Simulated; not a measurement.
# V13Ni26, a composed functional: a self-consistent calculation at fixed positions

Program: an electronic-structure code (development build), plane waves with its own PAW datasets. The cell is a slab in vacuum. It was generated, and needn't be a real material.

## Input

Lengths are in Å, energies in eV and positions fractional. Keys for the starting density, mixing and convergence are left out.

```yaml
crystal:
  lattice:
    - [2.527487, 0.0, 0.0]
    - [0.931981, 6.386061, 0.0]
    - [0.0, 0.0, 38.347798]
  atoms:
    - { symbol: V, position: [0.863513, 0.213629, 0.028141] }
    - { symbol: V, position: [0.73223, 0.641006, 0.077496] }
    - { symbol: V, position: [0.476298, 0.088339, 0.136457] }
    - { symbol: V, position: [0.298533, 0.496913, 0.187329] }
    - { symbol: V, position: [0.086116, 0.971496, 0.240838] }
    - { symbol: V, position: [0.785302, 0.398114, 0.298778] }
    - { symbol: V, position: [0.548938, 0.816704, 0.352151] }
    - { symbol: V, position: [0.453402, 0.232438, 0.407107] }
    - { symbol: V, position: [0.312435, 0.693606, 0.462755] }
    - { symbol: V, position: [0.035013, 0.129605, 0.51264] }
    - { symbol: V, position: [0.829377, 0.578218, 0.566826] }
    - { symbol: V, position: [0.614539, 0.015237, 0.626075] }
    - { symbol: V, position: [0.462327, 0.446974, 0.680324] }
    - { symbol: Ni, position: [0.553429, 0.872498, 0.023438] }
    - { symbol: Ni, position: [0.368708, 0.355193, 0.076174] }
    - { symbol: Ni, position: [0.088104, 0.756157, 0.133942] }
    - { symbol: Ni, position: [0.999962, 0.16072, 0.192473] }
    - { symbol: Ni, position: [0.67225, 0.634458, 0.245638] }
    - { symbol: Ni, position: [0.544927, 0.044435, 0.300317] }
    - { symbol: Ni, position: [0.343398, 0.479309, 0.356778] }
    - { symbol: Ni, position: [0.147817, 0.894874, 0.409626] }
    - { symbol: Ni, position: [0.945872, 0.385005, 0.46442] }
    - { symbol: Ni, position: [0.694782, 0.821166, 0.510597] }
    - { symbol: Ni, position: [0.531323, 0.238155, 0.570607] }
    - { symbol: Ni, position: [0.29654, 0.655396, 0.620744] }
    - { symbol: Ni, position: [0.068124, 0.092953, 0.678605] }
    - { symbol: Ni, position: [0.215087, 0.535746, 0.024858] }
    - { symbol: Ni, position: [0.039281, 0.00284, 0.077211] }
    - { symbol: Ni, position: [0.912177, 0.421316, 0.136406] }
    - { symbol: Ni, position: [0.661931, 0.830278, 0.188602] }
    - { symbol: Ni, position: [0.446032, 0.267082, 0.247249] }
    - { symbol: Ni, position: [0.216629, 0.74791, 0.301642] }
    - { symbol: Ni, position: [0.019408, 0.157965, 0.350992] }
    - { symbol: Ni, position: [0.804773, 0.585823, 0.408101] }
    - { symbol: Ni, position: [0.557194, 0.034966, 0.466646] }
    - { symbol: Ni, position: [0.48327, 0.458671, 0.512657] }
    - { symbol: Ni, position: [0.202827, 0.897072, 0.566989] }
    - { symbol: Ni, position: [0.950293, 0.34374, 0.615918] }
    - { symbol: Ni, position: [0.777393, 0.782315, 0.677512] }
kpoints:
  mp_grid: { grid: [7, 3, 1], shift: [0.5, 0.0, 0.0] }
magnetization:
  spin_polarized: false
scf:
  occupations: { method: fermi_dirac }
  lower_state_search: "off"
hamiltonian:
  pseudopotentials: { kind: paw }
  xc:
    exchange: { pbe: { weight: 1.0, kappa: 0.958, mu: 0.2267 } }
    correlation: pbe
basis:
  ecutwfc: 420
```

## Result

- Free energy: -189857.9472 eV per cell, -4868.1525 eV per atom (its zero depends on the PAW datasets)
- Energy extrapolated to zero smearing: -189857.2907 eV per cell
- Valence electrons: 637
- k-points at the start of the run: 11
- Spin: not polarised

Electrons near each atom are the smooth valence density's integral over a sphere (radii in Å: V 1.40, Ni 1.38). The spheres may overlap, only waves up to 11 Å⁻¹ are summed, and the values aren't ionic charges.

| Atom | Electrons |
|---|---|
| V 1 | 12.59 |
| V 2 | 12.81 |
| V 3 | 12.52 |
| V 4 | 12.62 |
| V 5 | 12.87 |
| V 6 | 12.56 |
| V 7 | 12.78 |
| V 8 | 12.51 |
| V 9 | 12.93 |
| V 10 | 12.99 |
| V 11 | 12.73 |
| V 12 | 12.56 |
| V 13 | 12.17 |
| Ni 14 | 17.74 |
| Ni 15 | 18.39 |
| Ni 16 | 18.04 |
| Ni 17 | 18.25 |
| Ni 18 | 17.90 |
| Ni 19 | 18.24 |
| Ni 20 | 18.13 |
| Ni 21 | 18.10 |
| Ni 22 | 18.31 |
| Ni 23 | 18.44 |
| Ni 24 | 18.20 |
| Ni 25 | 18.02 |
| Ni 26 | 17.88 |
| Ni 27 | 18.00 |
| Ni 28 | 17.95 |
| Ni 29 | 18.14 |
| Ni 30 | 18.12 |
| Ni 31 | 18.24 |
| Ni 32 | 18.28 |
| Ni 33 | 18.14 |
| Ni 34 | 18.17 |
| Ni 35 | 18.44 |
| Ni 36 | 18.29 |
| Ni 37 | 18.06 |
| Ni 38 | 18.25 |
| Ni 39 | 17.86 |

Long-wave Fourier components of the smooth valence density, as the integral over the cell of the density times exp(-iG·r), in electrons:

| h k l | d, Å | Re | Im |
|---|---|---|---|
| 0 0 1 | 38.348 | -140 | -183 |
| 0 0 2 | 19.174 | 47.4 | -129 |
| 0 0 3 | 12.783 | 30.9 | -12.4 |
| 0 0 4 | 9.587 | -21.6 | -24.5 |
| 0 0 5 | 7.670 | -6.16 | -60.3 |
| 0 0 6 | 6.391 | 35.3 | -26.3 |
| 0 1 0 | 6.386 | 3.23 | 7.49 |
| 0 1 1 | 6.299 | -3.74 | -0.66 |
| 0 1 -1 | 6.299 | -3.95 | 0.76 |
| 0 1 2 | 6.059 | -15.5 | 2.17 |
| 0 1 -2 | 6.059 | -11.4 | 0.12 |
| 0 1 3 | 5.713 | 7.80 | 12.3 |
| 0 1 -3 | 5.713 | -3.98 | -3.62 |
| 0 0 7 | 5.478 | -11.3 | -18.5 |

This state isn't known to be the ground state. Spin polarisation was switched off, and a magnetic state may lie much lower.
